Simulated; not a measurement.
# Tl4Se4, PBE: a self-consistent calculation at fixed positions

Program: an electronic-structure code (development build), plane waves with its own PAW datasets. The cell matches entry 1523293 of the Crystallography Open Database, at 0.975 times its volume per atom.

## Input

Lengths are in Å, energies in eV and positions fractional. Keys for the starting density, mixing and convergence are left out.

```yaml
crystal:
  lattice:
    - [-3.975993, 3.975993, 3.455941]
    - [3.975993, -3.975993, 3.455941]
    - [3.975993, 3.975993, -3.455941]
  atoms:
    - { symbol: Tl, position: [0.25, 0.25, 0.0] }
    - { symbol: Tl, position: [0.75, 0.75, 0.0] }
    - { symbol: Tl, position: [0.75, 0.25, 0.5] }
    - { symbol: Tl, position: [0.25, 0.75, 0.5] }
    - { symbol: Se, position: [0.6784, 0.1784, 0.8568] }
    - { symbol: Se, position: [0.1784, 0.3216, 0.5] }
    - { symbol: Se, position: [0.3216, 0.8216, 0.1432] }
    - { symbol: Se, position: [0.8216, 0.6784, 0.5] }
kpoints:
  mp_grid: { grid: [4, 4, 3], shift: [0.0, 0.0, 0.0] }
magnetization:
  spin_polarized: false
scf:
  occupations: { method: fermi_dirac }
  lower_state_search: "off"
hamiltonian:
  pseudopotentials: { kind: paw }
  xc: pbe
basis:
  ecutwfc: 420
```

## Result

- Free energy: -67654.8003 eV per cell, -8456.8500 eV per atom (its zero depends on the PAW datasets)
- Energy extrapolated to zero smearing: -67654.7964 eV per cell
- Valence electrons: 116
- k-points at the start of the run: 17
- Spin: not polarised

Electrons near each atom are the smooth valence density's integral over a sphere (radii in Å: Tl 1.40, Se 1.40). The spheres may overlap, only waves up to 11 Å⁻¹ are summed, and the values aren't ionic charges.

| Atom | Electrons |
|---|---|
| Tl 1 | 11.15 |
| Tl 2 | 11.15 |
| Tl 3 | 11.35 |
| Tl 4 | 11.35 |
| Se 5 | 14.96 |
| Se 6 | 14.96 |
| Se 7 | 14.96 |
| Se 8 | 14.96 |

Long-wave Fourier components of the smooth valence density, as its integral over the cell times exp(-iG·r), in electrons:

| h k l | d, Å | Re | Im |
|---|---|---|---|
| 0 0 1 | 5.623 | -10.7 | 0.00 |
| 1 -1 0 | 5.623 | -10.7 | 0.00 |
| 1 -1 1 | 3.976 | 3.71 | 0.00 |
| 1 -1 -1 | 3.976 | 3.71 | 0.00 |
| 1 1 -1 | 3.456 | 16.1 | 0.00 |
| 1 0 1 | 3.162 | -31.8 | 0.00 |
| 0 1 1 | 3.162 | 31.8 | 0.00 |
| 0 1 -2 | 3.162 | -31.8 | 0.00 |
| 1 0 -2 | 3.162 | 31.8 | 0.00 |
| 2 -1 0 | 3.162 | 31.8 | 0.00 |
| 1 -2 0 | 3.162 | -31.8 | 0.00 |
| 1 -2 1 | 3.162 | 31.8 | 0.00 |
| 2 -1 -1 | 3.162 | -31.8 | 0.00 |
| 0 2 -1 | 2.944 | -8.19 | 0.00 |

This state isn't known to be the ground state.
